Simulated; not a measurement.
# Fe2Sn4, r2SCAN with spin-orbit coupling: a self-consistent calculation at fixed positions

Program: an electronic-structure code (development build), plane waves with its own PAW datasets. The cell is a known structure type with other elements put in, at an estimated volume. It was generated, and needn't be a real material.

## Input

Lengths are in Å, energies in eV and positions fractional. Keys for the starting density, mixing and convergence are left out.

```yaml
crystal:
  lattice:
    - [0.0, 5.196095, 0.0]
    - [0.0, -2.598048, 4.79433]
    - [4.517534, 2.598048, 0.0]
  atoms:
    - { symbol: Fe, position: [0.0, 0.0, 0.0] }
    - { symbol: Fe, position: [0.25, 0.5, 0.5] }
    - { symbol: Sn, position: [0.67, 0.0, 0.66] }
    - { symbol: Sn, position: [0.33, 0.0, 0.34] }
    - { symbol: Sn, position: [0.58, 0.5, 0.84] }
    - { symbol: Sn, position: [0.92, 0.5, 0.16] }
kpoints:
  mp_grid: { grid: [5, 4, 4], shift: [0.0, 0.0, 0.0] }
magnetization:
  noncollinear: true
  spin_orbit: true
scf:
  occupations: { method: fermi_dirac, width: 0.0145 }
hamiltonian:
  pseudopotentials: { kind: paw_fr }
  xc: r2scan
basis:
  ecutwfc: 500
```

## Result

- Free energy: -33077.7981 eV per cell, -5512.9663 eV per atom (its zero depends on the PAW datasets)
- Energy extrapolated to zero smearing: -33077.7948 eV per cell
- Valence electrons: 88
- k-points at the start of the run: 42
- Spin: spinor wavefunctions, with every site's spin moment under 0.01 μB

Electrons near each atom are the smooth valence density's integral over a sphere (radii in Å: Fe 1.40, Sn 1.40). The spheres may overlap, only waves up to 11 Å⁻¹ are summed, and the values aren't ionic charges.

| Atom | Electrons |
|---|---|
| Fe 1 | 15.44 |
| Fe 2 | 15.44 |
| Sn 3 | 12.36 |
| Sn 4 | 12.35 |
| Sn 5 | 12.36 |
| Sn 6 | 12.35 |

Long-wave Fourier components of the smooth valence density, as the integral over the cell of the density times exp(-iG·r), in electrons:

| h k l | d, Å | Re | Im |
|---|---|---|---|
| 1 -1 1 | 4.077 | 3.50 | -3.50 |
| 1 0 0 | 4.077 | 3.49 | -3.49 |
| 1 0 1 | 4.077 | 3.49 | 3.49 |
| 1 -1 0 | 4.077 | 3.49 | 3.49 |
| 0 1 1 | 3.288 | 5.34 | 0.00 |
| 0 1 -1 | 3.288 | 5.34 | 0.00 |
| 1 1 0 | 2.607 | 3.60 | 3.60 |
| 1 1 1 | 2.607 | 3.60 | -3.60 |
| 1 -2 0 | 2.607 | 3.60 | -3.60 |
| 1 -2 1 | 2.607 | 3.60 | 3.60 |
| 1 0 2 | 2.514 | 23.9 | -23.9 |
| 1 0 -1 | 2.514 | 23.9 | 23.9 |
| 1 -1 2 | 2.514 | 23.9 | 23.9 |
| 1 -1 -1 | 2.514 | 23.9 | -23.9 |

A later search on this cell and these settings reached a lower state, so the state above isn't the ground state.
